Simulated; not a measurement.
# La2Ir2O3S2, PBE: a self-consistent calculation at fixed positions

Program: an electronic-structure code (development build), plane waves with its own PAW datasets. The cell is a known structure type with other elements put in, then strained and with its atoms displaced. It was generated, and needn't be a real material.

## Input

Lengths are in Å, energies in eV and positions fractional. Keys for the starting density, mixing and convergence are left out.

```yaml
crystal:
  lattice:
    - [-0.002192, 4.032823, 0.000891]
    - [4.042275, -0.002192, -0.002191]
    - [2.025001, 2.013299, -9.150263]
  atoms:
    - { symbol: La, position: [0.687757, 0.73757, 0.620216] }
    - { symbol: La, position: [0.328367, 0.275176, 0.368409] }
    - { symbol: Ir, position: [0.946006, 0.471341, 0.981794] }
    - { symbol: Ir, position: [0.467994, 0.016902, 0.995856] }
    - { symbol: O, position: [0.27986, 0.755467, 0.504332] }
    - { symbol: O, position: [0.799185, 0.272367, 0.483734] }
    - { symbol: O, position: [0.488091, 0.504249, 0.990294] }
    - { symbol: S, position: [0.018823, 0.144511, 0.808176] }
    - { symbol: S, position: [0.957501, 0.900465, 0.185321] }
kpoints:
  mp_grid: { grid: [5, 5, 2], shift: [0.5, 0.0, 0.0] }
magnetization:
  spin_polarized: false
scf:
  occupations: { method: fermi_dirac }
  lower_state_search: "off"
hamiltonian:
  pseudopotentials: { kind: paw }
  xc: pbe
basis:
  ecutwfc: 420
```

## Result

- Free energy: -39881.9357 eV per cell, -4431.3262 eV per atom (its zero depends on the PAW datasets)
- Energy extrapolated to zero smearing: -39881.8524 eV per cell
- Valence electrons: 86
- k-points at the start of the run: 26
- Spin: not polarised

Electrons near each atom are the smooth valence density's integral over a sphere (radii in Å: La 1.40, Ir 1.40, O 0.95, S 1.32). The spheres may overlap, only waves up to 11 Å⁻¹ are summed, and the values aren't ionic charges.

| Atom | Electrons |
|---|---|
| La 1 | 8.39 |
| La 2 | 8.40 |
| Ir 3 | 16.34 |
| Ir 4 | 16.20 |
| O 5 | 5.78 |
| O 6 | 5.76 |
| O 7 | 5.89 |
| S 8 | 5.47 |
| S 9 | 5.35 |

Long-wave Fourier components of the smooth valence density, as its integral over the cell times exp(-iG·r), in electrons:

| h k l | d, Å | Re | Im |
|---|---|---|---|
| 0 0 1 | 9.150 | 16.5 | 1.73 |
| 0 0 2 | 4.575 | 35.8 | 4.89 |
| 0 1 1 | 3.948 | -5.10 | -5.54 |
| 0 1 0 | 3.946 | -1.38 | -4.04 |
| 1 0 0 | 3.939 | -2.42 | 1.93 |
| 1 0 1 | 3.938 | -5.79 | 2.37 |
| 0 1 2 | 3.371 | 6.46 | -5.13 |
| 0 1 -1 | 3.368 | 1.79 | -2.05 |
| 1 0 -1 | 3.365 | 4.33 | 0.08 |
| 1 0 2 | 3.363 | -1.37 | 2.15 |
| 0 0 3 | 3.050 | 15.7 | 4.30 |
| 1 -1 0 | 2.857 | -12.1 | -1.75 |
| 1 1 1 | 2.853 | -9.41 | -4.36 |
| 1 -1 -1 | 2.728 | -4.81 | -3.58 |

This state isn't known to be the ground state.
